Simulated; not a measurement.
# AgMgAs, a composed functional: a self-consistent calculation at fixed positions

Program: an electronic-structure code (development build), plane waves with its own PAW datasets. The cell is a slab in vacuum. It was generated, and needn't be a real material.

## Input

Lengths are in Å, energies in eV and positions fractional. Keys for the starting density, mixing and convergence are left out.

```yaml
crystal:
  lattice:
    - [4.520315, 0.0, 0.0]
    - [2.364494, -3.885875, 0.0]
    - [0.0, 0.0, 15.499595]
  atoms:
    - { symbol: Ag, position: [0.303354, 0.276897, 0.027603] }
    - { symbol: Mg, position: [0.268794, 0.291034, 0.198929] }
    - { symbol: As, position: [0.593044, 0.656439, 0.084681] }
kpoints:
  mp_grid: { grid: [5, 5, 1], shift: [0.0, 0.5, 0.0] }
magnetization:
  spin_polarized: false
scf:
  occupations: { method: fermi_dirac }
  lower_state_search: "off"
hamiltonian:
  pseudopotentials: { kind: paw }
  xc: { exchange: r2scan, correlation: pbesol }
basis:
  ecutwfc: 500
```

## Result

- Free energy: -14408.9427 eV per cell, -4802.9809 eV per atom (its zero depends on the PAW datasets)
- Energy extrapolated to zero smearing: -14408.9099 eV per cell
- Valence electrons: 44
- k-points at the start of the run: 13
- Spin: not polarised

Electrons near each atom are the smooth valence density's integral over a sphere (radii in Å: Ag 1.40, Mg 1.40, As 1.40). The spheres may overlap, only waves up to 11 Å⁻¹ are summed, and the values aren't ionic charges.

| Atom | Electrons |
|---|---|
| Ag 1 | 17.98 |
| Mg 2 | 8.58 |
| As 3 | 13.88 |

Long-wave Fourier components of the smooth valence density, as its integral over the cell times exp(-iG·r), in electrons:

| h k l | d, Å | Re | Im |
|---|---|---|---|
| 0 0 1 | 15.500 | 34.3 | -20.0 |
| 0 0 2 | 7.750 | 16.2 | -24.0 |
| 0 0 3 | 5.167 | 6.77 | -16.5 |
| 1 1 0 | 3.953 | -20.1 | -1.82 |
| 0 1 0 | 3.886 | -10.9 | -12.1 |
| 0 0 4 | 3.875 | 7.13 | -11.8 |
| 1 0 0 | 3.862 | -15.4 | -15.0 |
| 1 1 1 | 3.830 | -16.8 | 6.83 |
| 1 1 -1 | 3.830 | -12.8 | -11.1 |
| 0 1 1 | 3.769 | -13.0 | -2.67 |
| 0 1 -1 | 3.769 | -3.89 | -13.7 |
| 1 0 1 | 3.747 | -19.5 | -3.82 |
| 1 0 -1 | 3.747 | -6.87 | -16.9 |
| 1 1 2 | 3.521 | -11.7 | 7.26 |

This state isn't known to be the ground state.
